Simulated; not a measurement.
# Sr2GaTaO6, PBE: a self-consistent calculation at fixed positions

Program: an electronic-structure code (development build), plane waves with its own PAW datasets. The cell matches entry 2100516 of the Crystallography Open Database, at 0.977 times its volume per atom.

## Input

Lengths are in Å, energies in eV and positions fractional. Keys for the starting density, mixing and convergence are left out.

```yaml
crystal:
  lattice:
    - [0.0, 5.533038, 0.0]
    - [5.533038, 0.0, 0.0]
    - [2.766519, 2.766519, -3.917457]
  atoms:
    - { symbol: Sr, position: [0.75, 0.25, 0.5] }
    - { symbol: Sr, position: [0.25, 0.75, 0.5] }
    - { symbol: Ga, position: [0.0, 0.0, 0.0] }
    - { symbol: Ta, position: [0.5, 0.5, 0.0] }
    - { symbol: O, position: [0.2499, 0.2499, 0.5002] }
    - { symbol: O, position: [0.7501, 0.7501, 0.4998] }
    - { symbol: O, position: [0.2327, 0.2671, 0.0] }
    - { symbol: O, position: [0.2671, 0.7673, 0.0] }
    - { symbol: O, position: [0.7673, 0.7329, 0.0] }
    - { symbol: O, position: [0.7329, 0.2327, 0.0] }
kpoints:
  mp_grid: { grid: [4, 4, 5], shift: [0.5, 0.5, 0.0] }
magnetization:
  spin_polarized: false
scf:
  occupations: { method: fermi_dirac }
  lower_state_search: "off"
hamiltonian:
  pseudopotentials: { kind: paw }
  xc: pbe
basis:
  ecutwfc: 420
```

## Result

- Free energy: -24220.7915 eV per cell, -2422.0792 eV per atom (its zero depends on the PAW datasets)
- Energy extrapolated to zero smearing: -24220.7915 eV per cell
- Valence electrons: 82
- k-points at the start of the run: 40
- Spin: not polarised

Electrons near each atom are the smooth valence density's integral over a sphere (radii in Å: Sr 1.40, Ga 1.40, Ta 1.40, O 0.95). The spheres may overlap, only waves up to 11 Å⁻¹ are summed, and the values aren't ionic charges.

| Atom | Electrons |
|---|---|
| Sr 1 | 8.07 |
| Sr 2 | 8.07 |
| Ga 3 | 13.14 |
| Ta 4 | 12.18 |
| O 5 | 5.79 |
| O 6 | 5.79 |
| O 7 | 5.79 |
| O 8 | 5.79 |
| O 9 | 5.79 |
| O 10 | 5.79 |

Long-wave Fourier components of the smooth valence density, as the integral over the cell of the density times exp(-iG·r), in electrons:

| h k l | d, Å | Re | Im |
|---|---|---|---|
| 0 1 0 | 4.520 | 1.55 | 0.00 |
| 0 1 1 | 4.520 | 1.55 | 0.00 |
| 1 0 0 | 4.520 | 1.55 | 0.00 |
| 1 0 1 | 4.520 | 1.55 | 0.00 |
| 0 0 1 | 3.917 | 16.6 | 0.00 |
| 1 1 1 | 3.912 | 16.3 | 0.00 |
| 1 -1 0 | 3.912 | 16.3 | 0.00 |
| 1 1 0 | 2.768 | 14.0 | 0.00 |
| 1 1 2 | 2.768 | 14.0 | 0.00 |
| 1 -1 1 | 2.768 | 14.0 | 0.00 |
| 1 -1 -1 | 2.768 | 14.0 | 0.00 |
| 0 2 1 | 2.767 | 14.6 | 0.00 |
| 2 0 1 | 2.767 | 14.6 | 0.00 |
| 0 1 2 | 2.362 | 3.17 | 0.00 |

This state isn't known to be the ground state.
